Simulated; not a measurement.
# Sn6Bi2Mg2, a composed functional: a self-consistent calculation at fixed positions

Program: an electronic-structure code (development build), plane waves with its own PAW datasets. The cell is a known structure type with other elements put in, at an estimated volume. It was generated, and needn't be a real material.

## Input

Lengths are in Å, energies in eV and positions fractional. Keys for the starting density, mixing and convergence are left out.

```yaml
crystal:
  lattice:
    - [6.714132, 0.0, 0.0]
    - [-3.357066, 5.81461, 0.0]
    - [0.0, -3.876402, 6.394755]
  atoms:
    - { symbol: Sn, position: [0.5375, 0.479, 0.7815] }
    - { symbol: Sn, position: [0.3025, 0.84, 0.7815] }
    - { symbol: Sn, position: [0.9415, 0.244, 0.7815] }
    - { symbol: Sn, position: [0.4625, 0.521, 0.2185] }
    - { symbol: Sn, position: [0.6975, 0.16, 0.2185] }
    - { symbol: Sn, position: [0.0585, 0.756, 0.2185] }
    - { symbol: Bi, position: [0.3404, 0.6808, 0.0212] }
    - { symbol: Bi, position: [0.6596, 0.3192, 0.9788] }
    - { symbol: Mg, position: [0.1312, 0.2624, 0.3936] }
    - { symbol: Mg, position: [0.8688, 0.7376, 0.6064] }
kpoints:
  mp_grid: { grid: [3, 4, 3], shift: [0.0, 0.0, 0.5] }
magnetization:
  spin_polarized: false
scf:
  occupations: { method: fermi_dirac, width: 0.0134 }
  lower_state_search: "off"
hamiltonian:
  pseudopotentials: { kind: paw }
  xc: { exchange: { rpw86: 0.7, slater: 0.3 }, correlation: pbe }
basis:
  ecutwfc: 420
```

## Result

- Free energy: -64480.9675 eV per cell, -6448.0967 eV per atom (its zero depends on the PAW datasets)
- Energy extrapolated to zero smearing: -64480.9662 eV per cell
- Valence electrons: 134
- k-points at the start of the run: 19
- Spin: not polarised

Electrons near each atom are the smooth valence density's integral over a sphere (radii in Å: Sn 1.40, Bi 1.40, Mg 1.40). The spheres may overlap, only waves up to 11 Å⁻¹ are summed, and the values aren't ionic charges.

| Atom | Electrons |
|---|---|
| Sn 1 | 12.59 |
| Sn 2 | 12.59 |
| Sn 3 | 12.59 |
| Sn 4 | 12.59 |
| Sn 5 | 12.59 |
| Sn 6 | 12.59 |
| Bi 7 | 13.75 |
| Bi 8 | 13.75 |
| Mg 9 | 8.94 |
| Mg 10 | 8.94 |

Long-wave Fourier components of the smooth valence density, as its integral over the cell times exp(-iG·r), in electrons:

| h k l | d, Å | Re | Im |
|---|---|---|---|
| 0 0 1 | 6.395 | 25.3 | 0.00 |
| 0 1 -1 | 5.565 | -9.46 | 0.00 |
| 1 0 0 | 5.565 | -9.48 | 0.00 |
| 1 -1 0 | 5.565 | -9.47 | 0.00 |
| 0 1 0 | 4.972 | -20.3 | 0.00 |
| 1 0 -1 | 4.972 | -20.3 | 0.00 |
| 1 -1 1 | 4.972 | -20.3 | 0.00 |
| 0 1 -2 | 3.700 | -22.2 | 0.00 |
| 1 0 1 | 3.700 | -22.2 | 0.00 |
| 1 -1 -1 | 3.700 | -22.2 | 0.00 |
| 1 1 -1 | 3.357 | 7.94 | 0.00 |
| 1 -2 1 | 3.357 | 7.92 | 0.00 |
| 2 -1 0 | 3.357 | 7.92 | 0.00 |
| 0 1 1 | 3.203 | -9.67 | 0.00 |

This state isn't known to be the ground state.
